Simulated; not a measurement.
# Pt2Si2Th, PBE: a self-consistent calculation at fixed positions

Program: an electronic-structure code (development build), plane waves with its own PAW datasets. The cell is a known structure type with other elements put in, at an estimated volume. It was generated, and needn't be a real material.

## Input

Lengths are in Å, energies in eV and positions fractional. Keys for the starting density, mixing and convergence are left out.

```yaml
crystal:
  lattice:
    - [0.0, 4.324985, 0.0]
    - [4.324985, 0.0, 0.0]
    - [2.162492, 2.162492, -4.990474]
  atoms:
    - { symbol: Pt, position: [0.75, 0.25, 0.5] }
    - { symbol: Pt, position: [0.25, 0.75, 0.5] }
    - { symbol: Si, position: [0.375, 0.375, 0.25] }
    - { symbol: Si, position: [0.625, 0.625, 0.75] }
    - { symbol: Th, position: [0.0, 0.0, 0.0] }
kpoints:
  mp_grid: { grid: [5, 5, 4], shift: [0.0, 0.0, 0.5] }
magnetization:
  spin_polarized: false
scf:
  occupations: { method: gaussian, width: 0.0633 }
  lower_state_search: "off"
hamiltonian:
  pseudopotentials: { kind: paw }
  xc: pbe
basis:
  ecutwfc: 420
```

## Result

- Free energy: -39556.3547 eV per cell, -7911.2709 eV per atom (its zero depends on the PAW datasets)
- Energy extrapolated to zero smearing: -39556.3500 eV per cell
- Valence electrons: 56
- k-points at the start of the run: 30
- Spin: not polarised

Electrons near each atom are the smooth valence density's integral over a sphere (radii in Å: Pt 1.40, Si 1.40, Th 1.40). The spheres may overlap, only waves up to 11 Å⁻¹ are summed, and the values aren't ionic charges.

| Atom | Electrons |
|---|---|
| Pt 1 | 17.17 |
| Pt 2 | 17.17 |
| Si 3 | 3.67 |
| Si 4 | 3.67 |
| Th 5 | 8.46 |

Long-wave Fourier components of the smooth valence density, as its integral over the cell times exp(-iG·r), in electrons:

| h k l | d, Å | Re | Im |
|---|---|---|---|
| 0 0 1 | 4.990 | -22.0 | 0.00 |
| 0 1 0 | 3.968 | 3.24 | 0.00 |
| 0 1 1 | 3.968 | 3.23 | 0.00 |
| 1 0 0 | 3.968 | 3.24 | 0.00 |
| 1 0 1 | 3.968 | 3.23 | 0.00 |
| 1 1 1 | 3.058 | -16.0 | 0.00 |
| 1 -1 0 | 3.058 | -16.0 | 0.00 |
| 0 1 2 | 2.637 | 3.69 | 0.00 |
| 0 1 -1 | 2.637 | 3.69 | 0.00 |
| 1 0 2 | 2.637 | 3.69 | 0.00 |
| 1 0 -1 | 2.637 | 3.69 | 0.00 |
| 1 1 0 | 2.608 | 21.4 | 0.00 |
| 1 1 2 | 2.608 | 21.4 | 0.00 |
| 1 -1 1 | 2.608 | 21.4 | 0.00 |

This state isn't known to be the ground state.
